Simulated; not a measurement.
# Se7Be4Te, r2SCAN: a self-consistent calculation at fixed positions

Program: an electronic-structure code (development build), plane waves with its own PAW datasets. The cell is a known structure type with other elements put in, at an estimated volume. It was generated, and needn't be a real material.

## Input

Lengths are in Å, energies in eV and positions fractional. Keys for the starting density, mixing and convergence are left out.

```yaml
crystal:
  lattice:
    - [0.0, 4.797887, 4.797887]
    - [4.797887, 0.0, 4.797887]
    - [4.797887, 4.797887, 0.0]
  atoms:
    - { symbol: Se, position: [0.75, 0.75, 0.75] }
    - { symbol: Se, position: [0.7468, 0.2532, 0.2532] }
    - { symbol: Se, position: [0.7468, 0.2532, 0.7468] }
    - { symbol: Se, position: [0.2532, 0.7468, 0.7468] }
    - { symbol: Se, position: [0.2532, 0.7468, 0.2532] }
    - { symbol: Se, position: [0.7468, 0.7468, 0.2532] }
    - { symbol: Se, position: [0.2532, 0.2532, 0.7468] }
    - { symbol: Be, position: [0.627, 0.627, 0.627] }
    - { symbol: Be, position: [0.119, 0.627, 0.627] }
    - { symbol: Be, position: [0.627, 0.627, 0.119] }
    - { symbol: Be, position: [0.627, 0.119, 0.627] }
    - { symbol: Te, position: [0.0, 0.0, 0.0] }
kpoints:
  mp_grid: { grid: [3, 3, 3], shift: [0.0, 0.0, 0.0] }
magnetization:
  spin_polarized: false
scf:
  occupations: { method: fermi_dirac }
  lower_state_search: "off"
hamiltonian:
  pseudopotentials: { kind: paw }
  xc: r2scan
basis:
  ecutwfc: 500
```

## Result

- Free energy: -45715.0425 eV per cell, -3809.5869 eV per atom (its zero depends on the PAW datasets)
- Energy extrapolated to zero smearing: -45714.9802 eV per cell
- Valence electrons: 136
- k-points at the start of the run: 4
- Spin: not polarised

Electrons near each atom are the smooth valence density's integral over a sphere (radii in Å: Se 1.40, Be 1.31, Te 1.40). The spheres may overlap, only waves up to 11 Å⁻¹ are summed, and the values aren't ionic charges.

| Atom | Electrons |
|---|---|
| Se 1 | 15.59 |
| Se 2 | 15.41 |
| Se 3 | 15.41 |
| Se 4 | 15.41 |
| Se 5 | 15.41 |
| Se 6 | 15.41 |
| Se 7 | 15.41 |
| Be 8 | 2.87 |
| Be 9 | 2.87 |
| Be 10 | 2.87 |
| Be 11 | 2.87 |
| Te 12 | 14.56 |

Long-wave Fourier components of the smooth valence density, as its integral over the cell times exp(-iG·r), in electrons:

| h k l | d, Å | Re | Im |
|---|---|---|---|
| 0 0 1 | 5.540 | 9.57 | 16.0 |
| 0 1 0 | 5.540 | 9.57 | 16.0 |
| 1 0 0 | 5.540 | 9.57 | 16.0 |
| 1 1 1 | 5.540 | 9.57 | -16.0 |
| 0 1 1 | 4.798 | 25.7 | 0.00 |
| 1 0 1 | 4.798 | 25.7 | 0.00 |
| 1 1 0 | 4.798 | 25.7 | 0.00 |
| 0 1 -1 | 3.393 | -1.63 | 0.00 |
| 1 0 -1 | 3.393 | -1.63 | 0.00 |
| 1 1 2 | 3.393 | -1.63 | 0.00 |
| 1 -1 0 | 3.393 | -1.63 | 0.00 |
| 1 2 1 | 3.393 | -1.63 | 0.00 |
| 2 1 1 | 3.393 | -1.63 | 0.00 |
| 0 1 2 | 2.893 | 10.3 | -10.1 |

This state isn't known to be the ground state.
